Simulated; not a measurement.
# Cs2Cd2Cl6, r2SCAN: a self-consistent calculation at fixed positions

Program: an electronic-structure code (development build), plane waves with its own PAW datasets. The cell is strained, with displaced atoms. It was generated, and needn't be a real material.

## Input

Lengths are in Å, energies in eV and positions fractional. Keys for the starting density, mixing and convergence are left out.

```yaml
crystal:
  lattice:
    - [5.301357, -0.034021, -5.388451]
    - [-0.043281, 5.241966, -0.00926]
    - [5.294536, -0.052541, 5.381629]
  atoms:
    - { symbol: Cs, position: [0.996631, 0.991582, 0.002186] }
    - { symbol: Cs, position: [0.538394, 0.003669, 0.485145] }
    - { symbol: Cd, position: [0.019511, 0.548294, 0.564079] }
    - { symbol: Cd, position: [0.491081, 0.540016, 0.006039] }
    - { symbol: Cl, position: [0.23491, 0.502822, 0.76676] }
    - { symbol: Cl, position: [0.735006, 0.481748, 0.281312] }
    - { symbol: Cl, position: [0.000717, 0.017316, 0.503319] }
    - { symbol: Cl, position: [0.487829, 0.982006, 0.036381] }
    - { symbol: Cl, position: [0.25912, 0.509792, 0.24683] }
    - { symbol: Cl, position: [0.754007, 0.479735, 0.731152] }
kpoints:
  mp_grid: { grid: [3, 4, 3], shift: [0.0, 0.0, 0.5] }
magnetization:
  spin_polarized: false
scf:
  occupations: { method: fermi_dirac, width: 0.1098 }
  lower_state_search: "off"
hamiltonian:
  pseudopotentials: { kind: paw }
  xc: r2scan
basis:
  ecutwfc: 500
```

## Result

- Free energy: -34425.9445 eV per cell, -3442.5945 eV per atom (its zero depends on the PAW datasets)
- Energy extrapolated to zero smearing: -34425.9445 eV per cell
- Valence electrons: 100
- k-points at the start of the run: 19
- Spin: not polarised

Electrons near each atom are the smooth valence density's integral over a sphere (radii in Å: Cs 1.40, Cd 1.40, Cl 1.28). The spheres may overlap, only waves up to 11 Å⁻¹ are summed, and the values aren't ionic charges.

| Atom | Electrons |
|---|---|
| Cs 1 | 6.67 |
| Cs 2 | 6.69 |
| Cd 3 | 18.75 |
| Cd 4 | 18.60 |
| Cl 5 | 6.36 |
| Cl 6 | 6.21 |
| Cl 7 | 6.24 |
| Cl 8 | 6.29 |
| Cl 9 | 6.22 |
| Cl 10 | 6.26 |

Long-wave Fourier components of the smooth valence density, as its integral over the cell times exp(-iG·r), in electrons:

| h k l | d, Å | Re | Im |
|---|---|---|---|
| 1 0 0 | 7.558 | -0.09 | -1.86 |
| 0 0 1 | 7.548 | 0.06 | 4.32 |
| 1 0 -1 | 5.385 | -32.6 | -14.1 |
| 1 0 1 | 5.297 | -31.2 | 7.49 |
| 0 1 0 | 5.241 | -32.2 | 8.66 |
| 0 1 -1 | 4.334 | 0.65 | 8.24 |
| 1 -1 0 | 4.326 | -1.89 | 3.65 |
| 1 1 0 | 4.288 | 3.14 | 3.68 |
| 0 1 1 | 4.277 | -1.94 | -5.60 |
| 2 0 0 | 3.779 | 28.9 | -4.14 |
| 0 0 2 | 3.774 | 25.0 | -12.2 |
| 1 1 -1 | 3.763 | 29.3 | -1.97 |
| 1 -1 1 | 3.757 | 29.0 | 1.72 |
| 1 -1 -1 | 3.749 | 26.1 | 13.8 |

This state isn't known to be the ground state.
